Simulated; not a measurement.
# Cr2Mn4O8, a composed functional: a self-consistent calculation at fixed positions

Program: an electronic-structure code (development build), plane waves with its own PAW datasets. The cell is a known structure type with other elements put in, at an estimated volume. It was generated, and needn't be a real material.

## Input

Lengths are in Å, energies in eV and positions fractional. Keys for the starting density, mixing and convergence are left out.

```yaml
crystal:
  lattice:
    - [0.0, 4.1231988, 4.1231988]
    - [4.1231988, 0.0, 4.1231988]
    - [4.1231988, 4.1231988, 0.0]
  atoms:
    - { symbol: Cr, position: [0.125, 0.125, 0.125] }
    - { symbol: Cr, position: [0.875, 0.875, 0.875] }
    - { symbol: Mn, position: [0.5, 0.5, 0.5] }
    - { symbol: Mn, position: [0.0, 0.5, 0.5] }
    - { symbol: Mn, position: [0.5, 0.5, 0.0] }
    - { symbol: Mn, position: [0.5, 0.0, 0.5] }
    - { symbol: O, position: [0.2633, 0.2633, 0.2633] }
    - { symbol: O, position: [0.2899, 0.7367, 0.7367] }
    - { symbol: O, position: [0.2633, 0.2633, 0.7101] }
    - { symbol: O, position: [0.7367, 0.2899, 0.7367] }
    - { symbol: O, position: [0.7101, 0.2633, 0.2633] }
    - { symbol: O, position: [0.7367, 0.7367, 0.7367] }
    - { symbol: O, position: [0.2633, 0.7101, 0.2633] }
    - { symbol: O, position: [0.7367, 0.7367, 0.2899] }
kpoints:
  mp_grid: { grid: [4, 4, 4], shift: [0.0, 0.0, 0.0] }
magnetization:
  spin_polarized: false
scf:
  occupations: { method: fermi_dirac }
  lower_state_search: "off"
hamiltonian:
  pseudopotentials: { kind: paw }
  xc:
    exchange: { pbe: { weight: 1.0, kappa: 1.112, mu: 0.261 } }
    correlation: { pbe: { weight: 1.0, beta: 0.0335 } }
basis:
  ecutwfc: 420
```

## Result

- Free energy: -27090.3094 eV per cell, -1935.0221 eV per atom (its zero depends on the PAW datasets)
- Energy extrapolated to zero smearing: -27089.8415 eV per cell
- Valence electrons: 136
- k-points at the start of the run: 8
- Spin: not polarised

Electrons near each atom are the smooth valence density's integral over a sphere (radii in Å: Cr 1.40, Mn 1.40, O 0.95). The spheres may overlap, only waves up to 11 Å⁻¹ are summed, and the values aren't ionic charges.

| Atom | Electrons |
|---|---|
| Cr 1 | 13.67 |
| Cr 2 | 13.67 |
| Mn 3 | 15.55 |
| Mn 4 | 15.55 |
| Mn 5 | 15.55 |
| Mn 6 | 15.55 |
| O 7 | 5.77 |
| O 8 | 5.77 |
| O 9 | 5.77 |
| O 10 | 5.77 |
| O 11 | 5.77 |
| O 12 | 5.77 |
| O 13 | 5.77 |
| O 14 | 5.77 |

Long-wave Fourier components of the smooth valence density, as its integral over the cell times exp(-iG·r), in electrons:

| h k l | d, Å | Re | Im |
|---|---|---|---|
| 0 0 1 | 4.761 | -14.3 | 0.00 |
| 0 1 0 | 4.761 | -14.3 | 0.00 |
| 1 0 0 | 4.761 | -14.3 | 0.00 |
| 1 1 1 | 4.761 | 14.3 | 0.00 |
| 0 1 -1 | 2.916 | 19.3 | 0.00 |
| 1 0 -1 | 2.916 | 19.3 | 0.00 |
| 1 1 2 | 2.916 | -19.3 | 0.00 |
| 1 2 1 | 2.916 | -19.3 | 0.00 |
| 1 -1 0 | 2.916 | 19.3 | 0.00 |
| 2 1 1 | 2.916 | -19.3 | 0.00 |
| 1 1 -1 | 2.486 | 28.7 | 0.00 |
| 1 2 0 | 2.486 | -28.7 | 0.00 |
| 1 2 2 | 2.486 | -28.7 | 0.00 |
| 2 1 0 | 2.486 | -28.7 | 0.00 |

This state isn't known to be the ground state.
